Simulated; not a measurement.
# O2H2Na2, a composed functional: a self-consistent calculation at fixed positions

Program: an electronic-structure code (development build), plane waves with its own PAW datasets. The cell is strained, with displaced atoms. It was generated, and needn't be a real material.

## Input

Lengths are in Å, energies in eV and positions fractional. Keys for the starting density, mixing and convergence are left out.

```yaml
crystal:
  lattice:
    - [3.370899, 0.009289, 0.004449]
    - [0.009567, 3.460354, -0.005652]
    - [1.29297, -0.005838, 5.778602]
  atoms:
    - { symbol: O, position: [0.156474, 0.255383, 0.247485] }
    - { symbol: O, position: [0.762023, 0.731463, 0.77156] }
    - { symbol: H, position: [0.077472, 0.231817, 0.389911] }
    - { symbol: H, position: [0.919484, 0.752057, 0.610247] }
    - { symbol: Na, position: [0.319426, 0.273696, 0.810055] }
    - { symbol: Na, position: [0.671993, 0.759169, 0.189218] }
kpoints:
  mp_grid: { grid: [4, 4, 2], shift: [0, 0, 0] }
magnetization:
  spin_polarized: false
scf:
  occupations: { method: fermi_dirac, width: 0.0502 }
hamiltonian:
  pseudopotentials: { kind: paw }
  xc:
    exchange: pbe
    correlation: pbe
    exx: { coeff: 0.159, omega: 0.263 }
basis:
  ecutwfc: 420
```

## Result

The hybrid ran on the mesh above. Its free energy and density were then corrected to a 6×5×3 mesh, by adding the change that a PBE run showed between the two meshes.

- Free energy: -4141.6031 eV per cell, -690.2672 eV per atom (its zero depends on the PAW datasets)
- Valence electrons: 32
- k-points at the start of the run: 20
- Spin: not polarised

Electrons near each atom are the smooth valence density's integral over a sphere (radii in Å: O 0.95, H 0.66, Na 1.40). The spheres may overlap, only waves up to 11 Å⁻¹ are summed, and the values aren't ionic charges.

| Atom | Electrons |
|---|---|
| O 1 | 5.97 |
| O 2 | 5.82 |
| H 3 | 1.52 |
| H 4 | 1.02 |
| Na 5 | 8.41 |
| Na 6 | 8.35 |

Long-wave Fourier components of the smooth valence density, as its integral over the cell times exp(-iG·r), in electrons:

| h k l | d, Å | Re | Im |
|---|---|---|---|
| 0 0 1 | 5.777 | 5.67 | -0.07 |
| 0 1 0 | 3.460 | -1.33 | 0.00 |
| 1 0 0 | 3.288 | -2.10 | 0.65 |
| 1 0 1 | 3.173 | -0.60 | -1.48 |
| 0 1 -1 | 2.973 | -2.80 | 2.27 |
| 0 1 1 | 2.964 | 2.18 | -1.09 |
| 0 0 2 | 2.888 | -18.5 | 1.04 |
| 1 0 -1 | 2.621 | -5.16 | 2.21 |
| 1 0 2 | 2.454 | 8.44 | -0.04 |
| 1 1 0 | 2.391 | -17.8 | -1.38 |
| 1 -1 0 | 2.377 | 18.0 | 2.88 |
| 1 1 1 | 2.344 | -11.7 | 0.16 |
| 1 -1 1 | 2.334 | 11.9 | 1.57 |
| 0 1 -2 | 2.221 | -6.74 | 1.06 |

This state isn't known to be the ground state.
